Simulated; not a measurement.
# CCl2, a composed functional: a self-consistent calculation at fixed positions

Program: an electronic-structure code (development build), plane waves with its own PAW datasets. The cell is a known structure type with other elements put in, at an estimated volume. It was generated, and needn't be a real material.

## Input

Lengths are in Å, energies in eV and positions fractional. Keys for the starting density, mixing and convergence are left out.

```yaml
crystal:
  lattice:
    - [1.744943, 3.022329, 0.0]
    - [-1.744943, 3.022329, 0.0]
    - [0.0, -2.014883, 5.741184]
  atoms:
    - { symbol: C, position: [0.0, 0.0, 0.0] }
    - { symbol: Cl, position: [0.255, 0.255, 0.765] }
    - { symbol: Cl, position: [0.745, 0.745, 0.235] }
kpoints:
  mp_grid: { grid: [6, 6, 3], shift: [0.0, 0.0, 0.0] }
magnetization:
  spin_polarized: false
scf:
  occupations: { method: fermi_dirac, width: 0.0201 }
  lower_state_search: "off"
hamiltonian:
  pseudopotentials: { kind: paw }
  xc: { exchange: { slater: 0.9, rpw86: 0.1 }, correlation: lyp }
basis:
  ecutwfc: 420
```

## Result

- Free energy: -2303.5740 eV per cell, -767.8580 eV per atom (its zero depends on the PAW datasets)
- Energy extrapolated to zero smearing: -2303.5740 eV per cell
- Valence electrons: 18
- k-points at the start of the run: 34
- Spin: not polarised

Electrons near each atom are the smooth valence density's integral over a sphere (radii in Å: C 1.06, Cl 1.28). The spheres may overlap, only waves up to 11 Å⁻¹ are summed, and the values aren't ionic charges.

| Atom | Electrons |
|---|---|
| C 1 | 2.91 |
| Cl 2 | 5.98 |
| Cl 3 | 5.98 |

Long-wave Fourier components of the smooth valence density, as its integral over the cell times exp(-iG·r), in electrons:

| h k l | d, Å | Re | Im |
|---|---|---|---|
| 0 0 1 | 5.741 | 4.31 | 0.00 |
| 0 1 0 | 2.977 | 1.79 | 0.00 |
| 1 1 -1 | 2.977 | 1.79 | 0.00 |
| 1 0 0 | 2.977 | 1.79 | 0.00 |
| 0 0 2 | 2.871 | -4.31 | 0.00 |
| 0 1 -1 | 2.852 | -4.40 | 0.00 |
| 1 0 -1 | 2.852 | -4.40 | 0.00 |
| 1 1 0 | 2.852 | -4.40 | 0.00 |
| 0 1 1 | 2.474 | 6.35 | 0.00 |
| 1 0 1 | 2.474 | 6.35 | 0.00 |
| 1 1 -2 | 2.474 | 6.35 | 0.00 |
| 0 1 -2 | 2.272 | 0.65 | 0.00 |
| 1 0 -2 | 2.272 | 0.65 | 0.00 |
| 1 1 1 | 2.272 | 0.65 | 0.00 |

This state isn't known to be the ground state.
